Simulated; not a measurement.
# Be2C2Mg, PBE: a self-consistent calculation at fixed positions

Program: an electronic-structure code (development build), plane waves with its own PAW datasets. The cell is a known structure type with other elements put in, then strained and with its atoms displaced. It was generated, and needn't be a real material.

## Input

Lengths are in Å, energies in eV and positions fractional. Keys for the starting density, mixing and convergence are left out.

```yaml
crystal:
  lattice:
    - [3.185669, 0.029012, -0.033723]
    - [-1.567709, 2.74555, 0.048792]
    - [-0.058089, 0.063509, 5.539418]
  atoms:
    - { symbol: Be, position: [0.321481, 0.669439, 0.361966] }
    - { symbol: Be, position: [0.6726, 0.340706, 0.622541] }
    - { symbol: C, position: [0.329243, 0.666062, 0.738552] }
    - { symbol: C, position: [0.701354, 0.355359, 0.282446] }
    - { symbol: Mg, position: [0.99424, 0.004019, 0.004134] }
kpoints:
  mp_grid: { grid: [6, 6, 3], shift: [0.5, 0.5, 0.5] }
magnetization:
  spin_polarized: false
scf:
  occupations: { method: fermi_dirac }
  lower_state_search: "off"
hamiltonian:
  pseudopotentials: { kind: paw }
  xc: pbe
basis:
  ecutwfc: 420
```

## Result

- Free energy: -2609.2503 eV per cell, -521.8501 eV per atom (its zero depends on the PAW datasets)
- Energy extrapolated to zero smearing: -2609.2082 eV per cell
- Valence electrons: 22
- k-points at the start of the run: 54
- Spin: not polarised

Electrons near each atom are the smooth valence density's integral over a sphere (radii in Å: Be 1.31, C 1.06, Mg 1.40). The spheres may overlap, only waves up to 11 Å⁻¹ are summed, and the values aren't ionic charges.

| Atom | Electrons |
|---|---|
| Be 1 | 2.63 |
| Be 2 | 2.56 |
| C 3 | 3.66 |
| C 4 | 3.77 |
| Mg 5 | 9.25 |

Long-wave Fourier components of the smooth valence density, as its integral over the cell times exp(-iG·r), in electrons:

| h k l | d, Å | Re | Im |
|---|---|---|---|
| 0 0 1 | 5.537 | 5.89 | -0.28 |
| 1 0 0 | 2.781 | 4.78 | 0.43 |
| 0 0 2 | 2.769 | 2.59 | 0.23 |
| 0 1 0 | 2.759 | 3.92 | -0.02 |
| 1 -1 0 | 2.736 | 3.97 | 0.44 |
| 0 1 1 | 2.493 | 4.37 | 0.09 |
| 1 0 -1 | 2.492 | 3.90 | 0.48 |
| 1 -1 -1 | 2.483 | 9.68 | 0.67 |
| 1 0 1 | 2.478 | 9.75 | -0.54 |
| 0 1 -1 | 2.447 | 9.50 | 0.00 |
| 1 -1 1 | 2.425 | 4.26 | 0.59 |
| 0 1 2 | 1.978 | 7.28 | -0.81 |
| 1 -1 -2 | 1.976 | 6.45 | 0.74 |
| 1 0 -2 | 1.969 | 6.92 | 0.56 |

This state isn't known to be the ground state.
